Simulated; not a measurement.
# K2LiAlF6, a composed functional: a self-consistent calculation at fixed positions

Program: an electronic-structure code (development build), plane waves with its own PAW datasets. The cell is strained, with displaced atoms. It was generated, and needn't be a real material.

## Input

Lengths are in Å, energies in eV and positions fractional. Keys for the starting density, mixing and convergence are left out.

```yaml
crystal:
  lattice:
    - [0.046621, 4.125778, 3.880233]
    - [3.879927, 0.145794, 3.781059]
    - [4.056021, 4.202698, -0.030299]
  atoms:
    - { symbol: K, position: [0.277798, 0.308344, 0.219248] }
    - { symbol: K, position: [0.755694, 0.736798, 0.710286] }
    - { symbol: Li, position: [0.463146, 0.496073, 0.518203] }
    - { symbol: Al, position: [0.039319, 0.000837, 0.9451] }
    - { symbol: F, position: [0.738674, 0.248534, 0.29906] }
    - { symbol: F, position: [0.275971, 0.777636, 0.18578] }
    - { symbol: F, position: [0.244522, 0.806851, 0.734566] }
    - { symbol: F, position: [0.78476, 0.218068, 0.761996] }
    - { symbol: F, position: [0.234754, 0.21887, 0.782577] }
    - { symbol: F, position: [0.805302, 0.69882, 0.233788] }
kpoints:
  mp_grid: { grid: [4, 4, 4], shift: [0.5, 0.0, 0.0] }
magnetization:
  spin_polarized: false
scf:
  occupations: { method: fermi_dirac, width: 0.0113 }
  lower_state_search: "off"
hamiltonian:
  pseudopotentials: { kind: paw }
  xc: { exchange: { b88: 0.44, slater: 0.56 }, correlation: lyp }
basis:
  ecutwfc: 420
```

## Result

- Free energy: -8525.9577 eV per cell, -852.5958 eV per atom (its zero depends on the PAW datasets)
- Energy extrapolated to zero smearing: -8525.9577 eV per cell
- Valence electrons: 66
- k-points at the start of the run: 32
- Spin: not polarised

Electrons near each atom are the smooth valence density's integral over a sphere (radii in Å: K 1.40, Li 1.40, Al 1.40, F 0.96). The spheres may overlap, only waves up to 11 Å⁻¹ are summed, and the values aren't ionic charges.

| Atom | Electrons |
|---|---|
| K 1 | 7.91 |
| K 2 | 7.88 |
| Li 3 | 3.41 |
| Al 4 | 5.25 |
| F 5 | 6.67 |
| F 6 | 6.71 |
| F 7 | 6.82 |
| F 8 | 6.73 |
| F 9 | 6.82 |
| F 10 | 6.68 |

Long-wave Fourier components of the smooth valence density, as its integral over the cell times exp(-iG·r), in electrons:

| h k l | d, Å | Re | Im |
|---|---|---|---|
| 0 0 1 | 4.675 | 0.97 | 1.08 |
| 1 1 1 | 4.622 | 4.36 | -0.37 |
| 1 0 0 | 4.563 | 0.98 | -1.02 |
| 0 1 0 | 4.408 | -0.09 | -0.23 |
| 1 0 1 | 4.086 | 3.04 | -3.65 |
| 0 1 1 | 3.938 | 2.99 | 7.32 |
| 1 1 0 | 3.844 | 3.31 | -2.04 |
| 1 1 2 | 2.918 | 1.64 | 4.35 |
| 2 1 1 | 2.826 | 0.44 | 0.20 |
| 1 0 -1 | 2.799 | 0.46 | -7.22 |
| 0 1 -1 | 2.774 | 0.84 | -5.56 |
| 1 -1 0 | 2.760 | 0.37 | -3.46 |
| 1 2 1 | 2.705 | 0.75 | -0.40 |
| 2 1 2 | 2.485 | -9.19 | -0.16 |

This state isn't known to be the ground state.
